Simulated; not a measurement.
# Sn4Yb4Gd4, r2SCAN: a self-consistent calculation at fixed positions

Program: an electronic-structure code (development build), plane waves with its own PAW datasets. The cell is a known structure type with other elements put in, at an estimated volume. It was generated, and needn't be a real material.

## Input

Lengths are in Å, energies in eV and positions fractional. Keys for the starting density, mixing and convergence are left out.

```yaml
crystal:
  lattice:
    - [7.659431, 0.0, 0.0]
    - [0.0, 4.865544, 0.0]
    - [0.0, 0.0, 8.367933]
  atoms:
    - { symbol: Sn, position: [0.301, 0.25, 0.41] }
    - { symbol: Sn, position: [0.199, 0.75, 0.91] }
    - { symbol: Sn, position: [0.801, 0.25, 0.09] }
    - { symbol: Sn, position: [0.699, 0.75, 0.59] }
    - { symbol: Yb, position: [0.199, 0.25, 0.09] }
    - { symbol: Yb, position: [0.301, 0.75, 0.59] }
    - { symbol: Yb, position: [0.699, 0.25, 0.41] }
    - { symbol: Yb, position: [0.801, 0.75, 0.91] }
    - { symbol: Gd, position: [0.0, 0.25, 0.7] }
    - { symbol: Gd, position: [0.5, 0.75, 0.2] }
    - { symbol: Gd, position: [0.5, 0.25, 0.8] }
    - { symbol: Gd, position: [0.0, 0.75, 0.3] }
kpoints:
  mp_grid: { grid: [3, 4, 2], shift: [0.0, 0.0, 0.0] }
magnetization:
  spin_polarized: false
scf:
  occupations: { method: fermi_dirac }
  lower_state_search: standard
hamiltonian:
  pseudopotentials: { kind: paw }
  xc: r2scan
basis:
  ecutwfc: 500
```

## Result

- Free energy: -116737.2589 eV per cell, -9728.1049 eV per atom (its zero depends on the PAW datasets)
- Energy extrapolated to zero smearing: -116736.9379 eV per cell
- Valence electrons: 224
- k-points at the start of the run: 12
- Spin: not polarised

Electrons near each atom are the smooth valence density's integral over a sphere (radii in Å: Sn 1.40, Yb 1.40, Gd 1.40). The spheres may overlap, only waves up to 11 Å⁻¹ are summed, and the values aren't ionic charges.

| Atom | Electrons |
|---|---|
| Sn 1 | 12.59 |
| Sn 2 | 12.59 |
| Sn 3 | 12.59 |
| Sn 4 | 12.59 |
| Yb 5 | 22.25 |
| Yb 6 | 22.25 |
| Yb 7 | 22.25 |
| Yb 8 | 22.25 |
| Gd 9 | 15.86 |
| Gd 10 | 15.86 |
| Gd 11 | 15.86 |
| Gd 12 | 15.86 |

Long-wave Fourier components of the smooth valence density, as its integral over the cell times exp(-iG·r), in electrons:

| h k l | d, Å | Re | Im |
|---|---|---|---|
| 1 0 1 | 5.650 | 16.6 | 0.00 |
| 1 0 -1 | 5.650 | 16.6 | 0.00 |
| 0 1 1 | 4.206 | -13.4 | 0.00 |
| 0 1 -1 | 4.206 | 13.4 | 0.00 |
| 0 0 2 | 4.184 | 7.80 | 0.00 |
| 2 0 0 | 3.830 | -41.4 | 0.00 |
| 1 1 1 | 3.687 | -27.6 | 0.00 |
| 1 1 -1 | 3.687 | -27.6 | 0.00 |
| 1 -1 1 | 3.687 | 27.6 | 0.00 |
| 1 -1 -1 | 3.687 | 27.6 | 0.00 |
| 1 0 2 | 3.672 | -29.5 | 0.00 |
| 1 0 -2 | 3.672 | 29.5 | 0.00 |
| 2 0 1 | 3.482 | -10.9 | 0.00 |
| 2 0 -1 | 3.482 | 10.9 | 0.00 |

This state isn't known to be the ground state.
